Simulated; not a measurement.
# PZr, a composed functional: a self-consistent calculation at fixed positions

Program: an electronic-structure code (development build), plane waves with its own PAW datasets. The cell is a known structure type with other elements put in, at an estimated volume. It was generated, and needn't be a real material.

## Input

Lengths are in Å, energies in eV and positions fractional. Keys for the starting density, mixing and convergence are left out.

```yaml
crystal:
  lattice:
    - [0.0, 2.618441, 2.618441]
    - [2.618441, 0.0, 2.618441]
    - [2.618441, 2.618441, 0.0]
  atoms:
    - { symbol: P, position: [0.0, 0.0, 0.0] }
    - { symbol: Zr, position: [0.5, 0.5, 0.5] }
kpoints:
  mp_grid: { grid: [6, 6, 6], shift: [0.0, 0.0, 0.0] }
magnetization:
  spin_polarized: false
scf:
  occupations: { method: fermi_dirac }
  lower_state_search: "off"
hamiltonian:
  pseudopotentials: { kind: paw }
  xc: { exchange: r2scan, correlation: pbe }
basis:
  ecutwfc: 500
```

## Result

- Free energy: -4956.9564 eV per cell, -2478.4782 eV per atom (its zero depends on the PAW datasets)
- Energy extrapolated to zero smearing: -4956.9368 eV per cell
- Valence electrons: 17
- k-points at the start of the run: 16
- Spin: not polarised

Electrons near each atom are the smooth valence density's integral over a sphere (radii in Å: P 1.39, Zr 1.40). The spheres may overlap, only waves up to 11 Å⁻¹ are summed, and the values aren't ionic charges.

| Atom | Electrons |
|---|---|
| P 1 | 5.01 |
| Zr 2 | 10.09 |

Long-wave Fourier components of the smooth valence density, as its integral over the cell times exp(-iG·r), in electrons:

| h k l | d, Å | Re | Im |
|---|---|---|---|
| 0 0 1 | 3.023 | -4.04 | 0.00 |
| 0 1 0 | 3.023 | -4.04 | 0.00 |
| 1 0 0 | 3.023 | -4.04 | 0.00 |
| 1 1 1 | 3.023 | -4.04 | 0.00 |
| 0 1 1 | 2.618 | 6.22 | 0.00 |
| 1 0 1 | 2.618 | 6.22 | 0.00 |
| 1 1 0 | 2.618 | 6.22 | 0.00 |
| 0 1 -1 | 1.851 | 2.75 | 0.00 |
| 1 0 -1 | 1.851 | 2.75 | 0.00 |
| 1 1 2 | 1.851 | 2.75 | 0.00 |
| 1 2 1 | 1.851 | 2.75 | 0.00 |
| 1 -1 0 | 1.851 | 2.75 | 0.00 |
| 2 1 1 | 1.851 | 2.75 | 0.00 |
| 0 1 2 | 1.579 | -1.93 | 0.00 |

This state isn't known to be the ground state.
